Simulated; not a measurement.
# V5Se8Zn, a composed functional: a self-consistent calculation at fixed positions

Program: an electronic-structure code (development build), plane waves with its own PAW datasets. The cell is a known structure type with other elements put in, at an estimated volume. It was generated, and needn't be a real material.

## Input

Lengths are in Å, energies in eV and positions fractional. Keys for the starting density, mixing and convergence are left out.

```yaml
crystal:
  lattice:
    - [0.0, 3.366492, 0.0]
    - [8.914558, -1.683246, 0.0]
    - [2.096772, 0.0, -8.390972]
  atoms:
    - { symbol: V, position: [0.5, 0.0, 0.5] }
    - { symbol: Se, position: [0.2583, 0.5166, 0.6582] }
    - { symbol: Se, position: [0.7417, 0.4834, 0.3418] }
    - { symbol: Se, position: [0.5849, 0.1698, 0.6849] }
    - { symbol: Se, position: [0.4151, 0.8302, 0.3151] }
    - { symbol: V, position: [0.149, 0.298, 0.5045] }
    - { symbol: V, position: [0.851, 0.702, 0.4955] }
    - { symbol: Zn, position: [0.0, 0.0, 0.0] }
    - { symbol: Se, position: [0.6595, 0.319, 0.9979] }
    - { symbol: Se, position: [0.3405, 0.681, 0.0021] }
    - { symbol: V, position: [0.79, 0.58, 0.8521] }
    - { symbol: V, position: [0.21, 0.42, 0.1479] }
    - { symbol: Se, position: [0.9278, 0.8556, 0.6822] }
    - { symbol: Se, position: [0.0722, 0.1444, 0.3178] }
kpoints:
  mp_grid: { grid: [5, 2, 2], shift: [0.5, 0.5, 0.5] }
magnetization:
  spin_polarized: false
scf:
  occupations: { method: fermi_dirac }
  lower_state_search: "off"
hamiltonian:
  pseudopotentials: { kind: paw }
  xc: { exchange: r2scan, correlation: pbesol }
basis:
  ecutwfc: 500
```

## Result

- Free energy: -61816.0386 eV per cell, -4415.4313 eV per atom (its zero depends on the PAW datasets)
- Energy extrapolated to zero smearing: -61815.8569 eV per cell
- Valence electrons: 205
- k-points at the start of the run: 10
- Spin: not polarised

Electrons near each atom are the smooth valence density's integral over a sphere (radii in Å: V 1.40, Se 1.40, Zn 1.40). The spheres may overlap, only waves up to 11 Å⁻¹ are summed, and the values aren't ionic charges.

| Atom | Electrons |
|---|---|
| V 1 | 12.50 |
| Se 2 | 15.35 |
| Se 3 | 15.35 |
| Se 4 | 15.30 |
| Se 5 | 15.30 |
| V 6 | 12.47 |
| V 7 | 12.47 |
| Zn 8 | 10.84 |
| Se 9 | 15.30 |
| Se 10 | 15.30 |
| V 11 | 12.47 |
| V 12 | 12.47 |
| Se 13 | 15.39 |
| Se 14 | 15.39 |

Long-wave Fourier components of the smooth valence density, as its integral over the cell times exp(-iG·r), in electrons:

| h k l | d, Å | Re | Im |
|---|---|---|---|
| 0 1 0 | 8.649 | -14.6 | 0.00 |
| 0 0 1 | 8.391 | -21.2 | 0.00 |
| 0 1 1 | 6.919 | -23.7 | 0.00 |
| 0 1 -1 | 5.403 | -7.12 | 0.00 |
| 0 2 0 | 4.324 | 2.53 | 0.00 |
| 0 2 1 | 4.291 | 15.3 | 0.00 |
| 0 0 2 | 4.196 | 15.0 | 0.00 |
| 0 1 2 | 4.195 | -9.13 | 0.00 |
| 0 2 -1 | 3.513 | -13.1 | 0.00 |
| 0 1 -2 | 3.460 | 7.14 | 0.00 |
| 0 2 2 | 3.459 | 1.12 | 0.00 |
| 1 0 0 | 3.304 | 2.08 | 0.00 |
| 1 -1 0 | 3.304 | 2.08 | 0.00 |
| 1 0 1 | 3.124 | -16.3 | 0.00 |

This state isn't known to be the ground state.
